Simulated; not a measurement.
# N, r2SCAN: a self-consistent calculation at fixed positions

Program: an electronic-structure code (development build), plane waves with its own PAW datasets. The system is an isolated atom, molecule or cluster in a periodic box.

## Input

Lengths are in Å, energies in eV and positions fractional. Keys for the starting density, mixing and convergence are left out.

```yaml
crystal:
  lattice:
    - [8.45239, 0.0, 0.0]
    - [0.0, 8.73573, 0.0]
    - [0.0, 0.0, 8.097633]
  atoms:
    - { symbol: "N", position: [0.5, 0.5, 0.5], spin: -0.98 }
kpoints:
  mp_grid: { grid: [1, 1, 1], shift: [0.0, 0.0, 0.0] }
magnetization:
  spin_polarized: true
scf:
  occupations: { method: gaussian, width: 0.0148 }
hamiltonian:
  pseudopotentials: { kind: paw }
  xc: r2scan
basis:
  ecutwfc: 500
```

## Result

- Free energy: -380.0226 eV per cell, -380.0226 eV per atom (its zero depends on the PAW datasets)
- Valence electrons: 5
- Spin: collinear
- Total spin moment of the cell: about -3.0 μB

Electrons near each atom are the smooth valence density's integral over a sphere (radii in Å: N 1.02). The spheres may overlap, only waves up to 11 Å⁻¹ are summed, and the values aren't ionic charges. The spin moments are the program's own, from other spheres that don't overlap.

| Atom | Electrons | Spin moment, μB |
|---|---|---|
| N 1 | 4.05 | -3.00 |

Long-wave Fourier components of the smooth valence density, as its integral over the cell times exp(-iG·r), in electrons:

| h k l | d, Å | Re | Im |
|---|---|---|---|
| 0 1 0 | 8.736 | -4.72 | 0.00 |
| 1 0 0 | 8.452 | -4.70 | 0.00 |
| 0 0 1 | 8.098 | -4.67 | 0.00 |
| 1 1 0 | 6.074 | 4.44 | 0.00 |
| 1 -1 0 | 6.074 | 4.44 | 0.00 |
| 0 1 1 | 5.939 | 4.42 | 0.00 |
| 0 1 -1 | 5.939 | 4.42 | 0.00 |
| 1 0 1 | 5.847 | 4.40 | 0.00 |
| 1 0 -1 | 5.847 | 4.40 | 0.00 |
| 1 1 1 | 4.859 | -4.16 | 0.00 |
| 1 1 -1 | 4.859 | -4.16 | 0.00 |
| 1 -1 1 | 4.859 | -4.16 | 0.00 |
| 1 -1 -1 | 4.859 | -4.16 | 0.00 |
| 0 2 0 | 4.368 | 3.99 | 0.00 |

This state isn't known to be the ground state.
